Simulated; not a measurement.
# Ba2H2I2, PBE: a self-consistent calculation at fixed positions

Program: an electronic-structure code (development build), plane waves with its own PAW datasets. The cell matches entry 9009160 of the Crystallography Open Database, at 1.020 times its volume per atom.

## Input

Lengths are in Å, energies in eV and positions fractional. Keys for the starting density, mixing and convergence are left out.

```yaml
crystal:
  lattice:
    - [4.860732, 0.0, 0.0]
    - [0.0, 4.860732, 0.0]
    - [0.0, 0.0, 7.920335]
  atoms:
    - { symbol: Ba, position: [0.0, 0.5, 0.19] }
    - { symbol: Ba, position: [0.5, 0.0, 0.81] }
    - { symbol: H, position: [0.0, 0.0, 0.0] }
    - { symbol: H, position: [0.5, 0.5, 0.0] }
    - { symbol: I, position: [0.0, 0.5, 0.68] }
    - { symbol: I, position: [0.5, 0.0, 0.32] }
kpoints:
  mp_grid: { grid: [4, 4, 3], shift: [0.0, 0.0, 0.5] }
magnetization:
  spin_polarized: false
scf:
  occupations: { method: fermi_dirac }
  lower_state_search: "off"
hamiltonian:
  pseudopotentials: { kind: paw }
  xc: pbe
basis:
  ecutwfc: 420
```

## Result

- Free energy: -26963.8675 eV per cell, -4493.9779 eV per atom (its zero depends on the PAW datasets)
- Energy extrapolated to zero smearing: -26963.8675 eV per cell
- Valence electrons: 56
- k-points at the start of the run: 12
- Spin: not polarised

Electrons near each atom are the smooth valence density's integral over a sphere (radii in Å: Ba 1.40, H 0.66, I 1.40). The spheres may overlap, only waves up to 11 Å⁻¹ are summed, and the values aren't ionic charges.

| Atom | Electrons |
|---|---|
| Ba 1 | 7.31 |
| Ba 2 | 7.31 |
| H 3 | 0.61 |
| H 4 | 0.61 |
| I 5 | 15.14 |
| I 6 | 15.14 |

Long-wave Fourier components of the smooth valence density, as its integral over the cell times exp(-iG·r), in electrons:

| h k l | d, Å | Re | Im |
|---|---|---|---|
| 0 0 1 | 7.920 | -5.15 | 0.00 |
| 0 1 1 | 4.143 | 0.00 | -13.1 |
| 0 1 -1 | 4.143 | 0.00 | 13.1 |
| 1 0 1 | 4.143 | 0.00 | 13.1 |
| 1 0 -1 | 4.143 | 0.00 | -13.1 |
| 0 0 2 | 3.960 | -21.3 | 0.00 |
| 1 1 0 | 3.437 | -29.3 | 0.00 |
| 1 -1 0 | 3.437 | -29.3 | 0.00 |
| 1 1 1 | 3.153 | 7.97 | 0.00 |
| 1 1 -1 | 3.153 | 7.97 | 0.00 |
| 1 -1 1 | 3.153 | 7.97 | 0.00 |
| 1 -1 -1 | 3.153 | 7.97 | 0.00 |
| 0 1 2 | 3.070 | 0.00 | 20.8 |
| 0 1 -2 | 3.070 | 0.00 | -20.8 |

This state isn't known to be the ground state.
